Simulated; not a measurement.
# Na2Nb2O6, PBE: a self-consistent calculation at fixed positions

Program: an electronic-structure code (development build), plane waves with its own PAW datasets. The cell is strained, with displaced atoms. It was generated, and needn't be a real material.

## Input

Lengths are in Å, energies in eV and positions fractional. Keys for the starting density, mixing and convergence are left out.

```yaml
crystal:
  lattice:
    - [2.629864, 4.617981, -0.011453]
    - [-2.686921, 4.650923, 0.041069]
    - [-0.03221, -3.072957, 5.066029]
  atoms:
    - { symbol: Na, position: [0.342914, 0.378645, 0.066611] }
    - { symbol: Na, position: [0.655646, 0.625925, 0.91863] }
    - { symbol: Nb, position: [0.150998, 0.184198, 0.460591] }
    - { symbol: Nb, position: [0.849518, 0.83133, 0.54026] }
    - { symbol: O, position: [0.516464, 0.977166, 0.715698] }
    - { symbol: O, position: [0.190425, 0.540778, 0.713715] }
    - { symbol: O, position: [0.00427, 0.17721, 0.706407] }
    - { symbol: O, position: [0.475079, 0.002607, 0.2919] }
    - { symbol: O, position: [0.8169, 0.433529, 0.251636] }
    - { symbol: O, position: [0.028967, 0.808073, 0.263879] }
kpoints:
  mp_grid: { grid: [4, 4, 4], shift: [0.5, 0.0, 0.5] }
magnetization:
  spin_polarized: false
scf:
  occupations: { method: fermi_dirac }
  lower_state_search: "off"
hamiltonian:
  pseudopotentials: { kind: paw }
  xc: pbe
basis:
  ecutwfc: 420
```

## Result

- Free energy: -15490.2529 eV per cell, -1549.0253 eV per atom (its zero depends on the PAW datasets)
- Energy extrapolated to zero smearing: -15490.2529 eV per cell
- Valence electrons: 80
- k-points at the start of the run: 32
- Spin: not polarised

Electrons near each atom are the smooth valence density's integral over a sphere (radii in Å: Na 1.40, Nb 1.40, O 0.95). The spheres may overlap, only waves up to 11 Å⁻¹ are summed, and the values aren't ionic charges.

| Atom | Electrons |
|---|---|
| Na 1 | 8.50 |
| Na 2 | 8.47 |
| Nb 3 | 12.40 |
| Nb 4 | 11.89 |
| O 5 | 5.73 |
| O 6 | 5.86 |
| O 7 | 5.74 |
| O 8 | 5.79 |
| O 9 | 5.78 |
| O 10 | 5.67 |

Long-wave Fourier components of the smooth valence density, as the integral over the cell of the density times exp(-iG·r), in electrons:

| h k l | d, Å | Re | Im |
|---|---|---|---|
| 0 0 1 | 5.075 | -10.8 | 0.36 |
| 0 1 0 | 4.460 | 2.24 | -0.14 |
| 1 1 -1 | 4.426 | 6.44 | 1.38 |
| 1 0 0 | 4.375 | 6.28 | -1.53 |
| 1 1 0 | 3.970 | -16.7 | -0.83 |
| 1 0 -1 | 3.954 | -15.1 | 1.88 |
| 0 1 -1 | 3.924 | -15.5 | 0.64 |
| 0 1 1 | 2.972 | -18.5 | 0.62 |
| 1 1 -2 | 2.932 | -17.7 | 3.28 |
| 1 0 1 | 2.909 | -14.9 | 0.14 |
| 1 2 -1 | 2.685 | 12.3 | -1.32 |
| 1 -1 0 | 2.658 | 12.7 | 1.29 |
| 2 1 -1 | 2.657 | 16.0 | 0.01 |
| 1 0 -2 | 2.554 | 3.49 | 2.63 |

This state isn't known to be the ground state.
